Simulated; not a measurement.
# NF, HSE06: a self-consistent calculation at fixed positions

Program: an electronic-structure code (development build), plane waves with its own PAW datasets. The system is an isolated atom, molecule or cluster in a periodic box.

## Input

Lengths are in Å, energies in eV and positions fractional. Keys for the starting density, mixing and convergence are left out.

```yaml
crystal:
  lattice:
    - [12.842808, 0.0, 0.0]
    - [0.0, 12.842808, 0.0]
    - [0.0, 0.0, 12.842808]
  atoms:
    - { symbol: "N", position: [0.5, 0.5, 0.420840438], spin: 2.0 }
    - { symbol: F, position: [0.5, 0.5, 0.579159562], spin: 0.0 }
kpoints:
  mp_grid: { grid: [1, 1, 1], shift: [0, 0, 0] }
magnetization:
  spin_polarized: true
scf:
  occupations: { method: gaussian, width: 0.1148 }
hamiltonian:
  pseudopotentials: { kind: paw }
  xc: hse06
basis:
  ecutwfc: 420
```

## Result

- Free energy: -1184.1867 eV per cell, -592.0933 eV per atom (its zero depends on the PAW datasets)
- Valence electrons: 12
- k-points at the start of the run: 1
- Spin: collinear
- Total spin moment of the cell: about 2.0 μB

Electrons near each atom are the smooth valence density's integral over a sphere (radii in Å: N 1.02, F 0.96). The spheres may overlap, only waves up to 11 Å⁻¹ are summed, and the values aren't ionic charges. The spin moments are the program's own, from other spheres that don't overlap.

| Atom | Electrons | Spin moment, μB |
|---|---|---|
| N 1 | 3.97 | 2.02 |
| F 2 | 6.39 | -0.61 |

Long-wave Fourier components of the smooth valence density, as its integral over the cell times exp(-iG·r), in electrons:

| h k l | d, Å | Re | Im |
|---|---|---|---|
| 0 0 1 | 12.843 | -10.3 | 1.12 |
| 0 1 0 | 12.843 | -11.7 | 0.00 |
| 1 0 0 | 12.843 | -11.7 | 0.00 |
| 0 1 1 | 9.081 | 10.1 | -1.12 |
| 0 1 -1 | 9.081 | 10.1 | 1.12 |
| 1 0 1 | 9.081 | 10.1 | -1.12 |
| 1 0 -1 | 9.081 | 10.1 | 1.12 |
| 1 1 0 | 9.081 | 11.5 | 0.00 |
| 1 -1 0 | 9.081 | 11.5 | 0.00 |
| 1 1 1 | 7.415 | -9.92 | 1.12 |
| 1 1 -1 | 7.415 | -9.92 | -1.12 |
| 1 -1 1 | 7.415 | -9.92 | 1.12 |
| 1 -1 -1 | 7.415 | -9.92 | -1.12 |
| 0 0 2 | 6.421 | 6.05 | -1.99 |

This state isn't known to be the ground state.
